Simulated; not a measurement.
# Ni2Cr4O8, r2SCAN: a self-consistent calculation at fixed positions

Program: an electronic-structure code (development build), plane waves with its own PAW datasets. The cell is a slab in vacuum. It was generated, and needn't be a real material.

## Input

Lengths are in Å, energies in eV and positions fractional. Keys for the starting density, mixing and convergence are left out.

```yaml
crystal:
  lattice:
    - [5.664696, 0.0, 0.0]
    - [-2.70881, -5.14705, 0.0]
    - [0.0, 0.0, 21.27006266]
  atoms:
    - { symbol: Ni, position: [0.156692, 0.808464, 0.48260801] }
    - { symbol: Ni, position: [0.504496, 0.496338, 0.55321833] }
    - { symbol: Cr, position: [0.638123, 0.85482, 0.39962271] }
    - { symbol: Cr, position: [0.16236, 0.324562, 0.40712685] }
    - { symbol: Cr, position: [0.645104, 0.33556, 0.41634202] }
    - { symbol: Cr, position: [0.85232, 0.212978, 0.53199053] }
    - { symbol: O, position: [0.683059, 0.950039, 0.58306005] }
    - { symbol: O, position: [0.527392, 0.014497, 0.46198881] }
    - { symbol: O, position: [0.648793, 0.322255, 0.58863026] }
    - { symbol: O, position: [0.208457, 0.837917, 0.60037729] }
    - { symbol: O, position: [0.145234, 0.275545, 0.58074374] }
    - { symbol: O, position: [0.052132, 0.533006, 0.46650865] }
    - { symbol: O, position: [0.542692, 0.520296, 0.46584799] }
    - { symbol: O, position: [0.981175, 0.043006, 0.46763844] }
kpoints:
  mp_grid: { grid: [4, 4, 1], shift: [0.0, 0.0, 0.0] }
magnetization:
  spin_polarized: false
scf:
  occupations: { method: fermi_dirac }
  lower_state_search: "off"
hamiltonian:
  pseudopotentials: { kind: paw }
  xc: r2scan
efield:
  axis: 3
  dipole_correction: true
basis:
  ecutwfc: 500
```

## Result

- Free energy: -29745.8346 eV per cell, -2124.7025 eV per atom (its zero depends on the PAW datasets)
- Energy extrapolated to zero smearing: -29745.4932 eV per cell
- Valence electrons: 140
- k-points at the start of the run: 10
- Spin: not polarised

Electrons near each atom are the smooth valence density's integral over a sphere (radii in Å: Ni 1.38, Cr 1.40, O 0.95). The spheres may overlap, only waves up to 11 Å⁻¹ are summed, and the values aren't ionic charges.

| Atom | Electrons |
|---|---|
| Ni 1 | 19.10 |
| Ni 2 | 18.04 |
| Cr 3 | 13.19 |
| Cr 4 | 13.23 |
| Cr 5 | 13.77 |
| Cr 6 | 14.35 |
| O 7 | 5.44 |
| O 8 | 5.72 |
| O 9 | 5.54 |
| O 10 | 5.15 |
| O 11 | 5.50 |
| O 12 | 6.05 |
| O 13 | 5.71 |
| O 14 | 5.66 |

Long-wave Fourier components of the smooth valence density, as the integral over the cell of the density times exp(-iG·r), in electrons:

| h k l | d, Å | Re | Im |
|---|---|---|---|
| 0 0 1 | 21.270 | -126 | -8.52 |
| 0 0 2 | 10.635 | 90.6 | 13.3 |
| 0 0 3 | 7.090 | -45.0 | -12.8 |
| 0 0 4 | 5.317 | 3.61 | 8.21 |
| 0 1 0 | 5.147 | -6.87 | -12.5 |
| 1 0 0 | 5.013 | -9.42 | 5.76 |
| 0 1 1 | 5.003 | 6.60 | 9.46 |
| 0 1 -1 | 5.003 | 6.43 | 11.6 |
| 1 -1 0 | 4.912 | -0.04 | 8.54 |
| 1 0 1 | 4.879 | 8.87 | -4.63 |
| 1 0 -1 | 4.879 | 5.45 | -4.24 |
| 1 -1 1 | 4.786 | 5.37 | -5.97 |
| 1 -1 -1 | 4.786 | -3.75 | -6.59 |
| 0 1 2 | 4.633 | -6.49 | -2.49 |

This state isn't known to be the ground state. Spin polarisation was switched off, and a magnetic state may lie much lower.
